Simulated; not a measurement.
# MoS, a composed functional: a self-consistent calculation at fixed positions

Program: an electronic-structure code (development build), plane waves with its own PAW datasets. The cell is a known structure type with other elements put in, at an estimated volume. It was generated, and needn't be a real material.

## Input

Lengths are in Å, energies in eV and positions fractional. Keys for the starting density, mixing and convergence are left out.

```yaml
crystal:
  lattice:
    - [0.0, 2.645725, 2.645725]
    - [2.645725, 0.0, 2.645725]
    - [2.645725, 2.645725, 0.0]
  atoms:
    - { symbol: Mo, position: [0.5, 0.5, 0.5], spin: 2.0 }
    - { symbol: S, position: [0.0, 0.0, 0.0] }
kpoints:
  mp_grid: { grid: [4, 4, 4], shift: [0, 0, 0] }
magnetization:
  spin_polarized: true
scf:
  occupations: { method: cold, width: 0.1056 }
hamiltonian:
  pseudopotentials: { kind: paw }
  xc: { preset: r2scan0, exx: 0.053 }
basis:
  ecutwfc: 500
```

## Result

The hybrid ran on the mesh above. Its free energy and density were then corrected to a 6×6×6 mesh, by adding the change that an r2SCAN run showed between the two meshes.

- Free energy: -5872.9553 eV per cell, -2936.4777 eV per atom (its zero depends on the PAW datasets)
- Valence electrons: 20
- k-points at the start of the run: 8
- Spin: collinear
- Total spin moment of the cell: about 3.2 μB

Electrons near each atom are the smooth valence density's integral over a sphere (radii in Å: Mo 1.40, S 1.32). The spheres may overlap, only waves up to 11 Å⁻¹ are summed, and the values aren't ionic charges. The spin moments are the program's own, from other spheres that don't overlap.

| Atom | Electrons | Spin moment, μB |
|---|---|---|
| Mo 1 | 12.37 | 2.08 |
| S 2 | 5.51 | 0.04 |

Long-wave Fourier components of the smooth valence density, as its integral over the cell times exp(-iG·r), in electrons:

| h k l | d, Å | Re | Im |
|---|---|---|---|
| 0 0 1 | 3.055 | -5.15 | 0.00 |
| 0 1 0 | 3.055 | -5.15 | 0.00 |
| 1 0 0 | 3.055 | -5.15 | 0.00 |
| 1 1 1 | 3.055 | -5.15 | 0.00 |
| 0 1 1 | 2.646 | 8.73 | 0.00 |
| 1 0 1 | 2.646 | 8.73 | 0.00 |
| 1 1 0 | 2.646 | 8.73 | 0.00 |
| 0 1 -1 | 1.871 | 4.44 | 0.00 |
| 1 0 -1 | 1.871 | 4.44 | 0.00 |
| 1 1 2 | 1.871 | 4.44 | 0.00 |
| 1 2 1 | 1.871 | 4.44 | 0.00 |
| 1 -1 0 | 1.871 | 4.44 | 0.00 |
| 2 1 1 | 1.871 | 4.44 | 0.00 |
| 0 1 2 | 1.595 | -2.61 | 0.00 |

This state isn't known to be the ground state.
